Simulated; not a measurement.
# F8K2Mo2, revPBE: a self-consistent calculation at fixed positions

Program: an electronic-structure code (development build), plane waves with its own PAW datasets. The cell is a known structure type with other elements put in, at an estimated volume. It was generated, and needn't be a real material.

## Input

Lengths are in Å, energies in eV and positions fractional. Keys for the starting density, mixing and convergence are left out.

```yaml
crystal:
  lattice:
    - [0.0, 5.873134, 0.0]
    - [5.873134, 0.0, 0.0]
    - [2.936567, 2.936567, -5.578987]
  atoms:
    - { symbol: F, position: [0.785, 0.285, 0.764] }
    - { symbol: F, position: [0.285, 0.451, 0.764] }
    - { symbol: F, position: [0.451, 0.951, 0.764] }
    - { symbol: F, position: [0.951, 0.785, 0.764] }
    - { symbol: F, position: [0.715, 0.549, 0.236] }
    - { symbol: F, position: [0.215, 0.715, 0.236] }
    - { symbol: F, position: [0.049, 0.215, 0.236] }
    - { symbol: F, position: [0.549, 0.049, 0.236] }
    - { symbol: K, position: [0.25, 0.25, 0.5] }
    - { symbol: K, position: [0.75, 0.75, 0.5] }
    - { symbol: Mo, position: [0.5, 0.0, 0.0] }
    - { symbol: Mo, position: [0.0, 0.5, 0.0] }
kpoints:
  mp_grid: { grid: [4, 4, 3], shift: [0.0, 0.0, 0.5] }
magnetization:
  spin_polarized: false
scf:
  occupations: { method: fermi_dirac }
  lower_state_search: "off"
hamiltonian:
  pseudopotentials: { kind: paw }
  xc: revpbe
basis:
  ecutwfc: 420
```

## Result

- Free energy: -19485.6207 eV per cell, -1623.8017 eV per atom (its zero depends on the PAW datasets)
- Energy extrapolated to zero smearing: -19485.3055 eV per cell
- Valence electrons: 102
- k-points at the start of the run: 17
- Spin: not polarised

Electrons near each atom are the smooth valence density's integral over a sphere (radii in Å: F 0.96, K 1.40, Mo 1.40). The spheres may overlap, only waves up to 11 Å⁻¹ are summed, and the values aren't ionic charges.

| Atom | Electrons |
|---|---|
| F 1 | 6.74 |
| F 2 | 6.74 |
| F 3 | 6.74 |
| F 4 | 6.74 |
| F 5 | 6.74 |
| F 6 | 6.74 |
| F 7 | 6.74 |
| F 8 | 6.74 |
| K 9 | 7.89 |
| K 10 | 7.89 |
| Mo 11 | 13.10 |
| Mo 12 | 13.10 |

Long-wave Fourier components of the smooth valence density, as its integral over the cell times exp(-iG·r), in electrons:

| h k l | d, Å | Re | Im |
|---|---|---|---|
| 0 0 1 | 5.579 | 12.7 | 0.00 |
| 1 1 1 | 4.153 | -19.0 | 0.00 |
| 1 -1 0 | 4.153 | -19.0 | 0.00 |
| 1 1 0 | 3.331 | -28.8 | 0.00 |
| 1 1 2 | 3.331 | -28.8 | 0.00 |
| 1 -1 1 | 3.331 | -28.8 | 0.00 |
| 1 -1 -1 | 3.331 | -28.8 | 0.00 |
| 0 2 1 | 2.937 | 2.89 | 0.00 |
| 2 0 1 | 2.937 | 2.89 | 0.00 |
| 0 0 2 | 2.789 | -17.6 | 0.00 |
| 0 2 0 | 2.599 | 2.35 | 0.00 |
| 0 2 2 | 2.599 | 2.35 | 0.00 |
| 2 0 0 | 2.599 | 2.35 | 0.00 |
| 2 0 2 | 2.599 | 2.35 | 0.00 |

This state isn't known to be the ground state.
